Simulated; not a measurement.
# Ru2Br5, PBE: a self-consistent calculation at fixed positions

Program: an electronic-structure code (development build), plane waves with its own PAW datasets. The cell is a crystal's, with a point defect. It was generated, and needn't be a real material.

## Input

Lengths are in Å, energies in eV and positions fractional. Keys for the starting density, mixing and convergence are left out.

```yaml
crystal:
  lattice:
    - [6.720425, 0.084864, 0.161511]
    - [-3.286718, 5.682917, -0.170117]
    - [0.145864, -0.09319, 5.990998]
  atoms:
    - { symbol: Ru, position: [0.988781, 0.986537, 0.008297] }
    - { symbol: Ru, position: [0.987755, 0.991301, 0.484794] }
    - { symbol: Br, position: [0.321787, 0.311689, 0.231118] }
    - { symbol: Br, position: [0.004591, 0.319185, 0.747943] }
    - { symbol: Br, position: [0.696538, 0.696724, 0.740597] }
    - { symbol: Br, position: [0.98797, 0.676715, 0.233422] }
    - { symbol: Br, position: [0.329867, 0.016474, 0.765635] }
kpoints:
  mp_grid: { grid: [3, 3, 3], shift: [0.0, 0.5, 0.5] }
magnetization:
  spin_polarized: false
scf:
  occupations: { method: fermi_dirac }
  lower_state_search: "off"
hamiltonian:
  pseudopotentials: { kind: paw }
  xc: pbe
basis:
  ecutwfc: 420
```

## Result

- Free energy: -25673.0756 eV per cell, -3667.5822 eV per atom (its zero depends on the PAW datasets)
- Energy extrapolated to zero smearing: -25672.9194 eV per cell
- Valence electrons: 67
- k-points at the start of the run: 14
- Spin: not polarised

Electrons near each atom are the smooth valence density's integral over a sphere (radii in Å: Ru 1.40, Br 1.40). The spheres may overlap, only waves up to 11 Å⁻¹ are summed, and the values aren't ionic charges.

| Atom | Electrons |
|---|---|
| Ru 1 | 14.88 |
| Ru 2 | 14.85 |
| Br 3 | 6.02 |
| Br 4 | 6.02 |
| Br 5 | 6.08 |
| Br 6 | 6.09 |
| Br 7 | 5.96 |

Long-wave Fourier components of the smooth valence density, as its integral over the cell times exp(-iG·r), in electrons:

| h k l | d, Å | Re | Im |
|---|---|---|---|
| 0 0 1 | 5.984 | 1.42 | 3.58 |
| 1 0 0 | 5.859 | 31.5 | -2.42 |
| 1 -1 0 | 5.724 | 31.8 | -5.34 |
| 0 1 0 | 5.722 | 24.1 | 1.33 |
| 1 -1 1 | 4.261 | -4.47 | -4.99 |
| 1 0 1 | 4.242 | -3.66 | -4.54 |
| 0 1 -1 | 4.203 | -0.14 | -2.84 |
| 1 0 -1 | 4.132 | 3.71 | 2.19 |
| 0 1 1 | 4.071 | 0.41 | 2.82 |
| 1 -1 -1 | 4.022 | 4.16 | 2.14 |
| 2 -1 0 | 3.356 | 14.0 | 4.43 |
| 1 1 0 | 3.355 | 10.8 | 0.53 |
| 1 -2 0 | 3.279 | 13.1 | -4.50 |
| 0 0 2 | 2.992 | 4.97 | -0.26 |

This state isn't known to be the ground state.
